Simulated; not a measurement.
# TeDy2N2, r2SCAN: a self-consistent calculation at fixed positions

Program: an electronic-structure code (development build), plane waves with its own PAW datasets. The cell is a known structure type with other elements put in, at an estimated volume. It was generated, and needn't be a real material.

## Input

Lengths are in Å, energies in eV and positions fractional. Keys for the starting density, mixing and convergence are left out.

```yaml
crystal:
  lattice:
    - [0.0, 4.10615074, 0.0]
    - [4.10615074, 0.0, 0.0]
    - [2.05307537, 2.05307537, -6.51063573]
  atoms:
    - { symbol: Te, position: [0.0, 0.0, 0.0] }
    - { symbol: Dy, position: [0.3399, 0.3399, 0.3202] }
    - { symbol: Dy, position: [0.6601, 0.6601, 0.6798] }
    - { symbol: "N", position: [0.75, 0.25, 0.5] }
    - { symbol: "N", position: [0.25, 0.75, 0.5] }
kpoints:
  mp_grid: { grid: [5, 5, 3], shift: [0.0, 0.0, 0.5] }
magnetization:
  spin_polarized: false
scf:
  occupations: { method: fermi_dirac, width: 0.1068 }
  lower_state_search: standard
hamiltonian:
  pseudopotentials: { kind: paw }
  xc: r2scan
basis:
  ecutwfc: 500
```

## Result

- Free energy: -28996.5303 eV per cell, -5799.3061 eV per atom (its zero depends on the PAW datasets)
- Energy extrapolated to zero smearing: -28996.3229 eV per cell
- Valence electrons: 66
- k-points at the start of the run: 38 (the crystal's symmetry wasn't imposed)
- Spin: not polarised

Electrons near each atom are the smooth valence density's integral over a sphere (radii in Å: Te 1.40, Dy 1.40, N 1.02). The spheres may overlap, only waves up to 11 Å⁻¹ are summed, and the values aren't ionic charges.

| Atom | Electrons |
|---|---|
| Te 1 | 14.06 |
| Dy 2 | 17.81 |
| Dy 3 | 17.81 |
| N 4 | 4.70 |
| N 5 | 4.70 |

Long-wave Fourier components of the smooth valence density, as its integral over the cell times exp(-iG·r), in electrons:

| h k l | d, Å | Re | Im |
|---|---|---|---|
| 0 0 1 | 6.511 | -10.5 | 0.00 |
| 0 1 0 | 3.916 | -4.20 | -0.01 |
| 0 1 1 | 3.916 | -4.20 | -0.01 |
| 1 0 0 | 3.916 | -4.20 | 0.01 |
| 1 0 1 | 3.916 | -4.20 | 0.01 |
| 0 0 2 | 3.255 | 0.57 | 0.00 |
| 0 1 2 | 2.983 | 34.2 | 0.01 |
| 0 1 -1 | 2.983 | 34.2 | 0.01 |
| 1 0 2 | 2.983 | 34.2 | -0.01 |
| 1 0 -1 | 2.983 | 34.2 | -0.01 |
| 1 1 1 | 2.904 | 26.8 | 0.00 |
| 1 -1 0 | 2.904 | 26.8 | -0.05 |
| 1 1 0 | 2.652 | 4.68 | 0.00 |
| 1 1 2 | 2.652 | 4.68 | 0.00 |

This state isn't known to be the ground state.
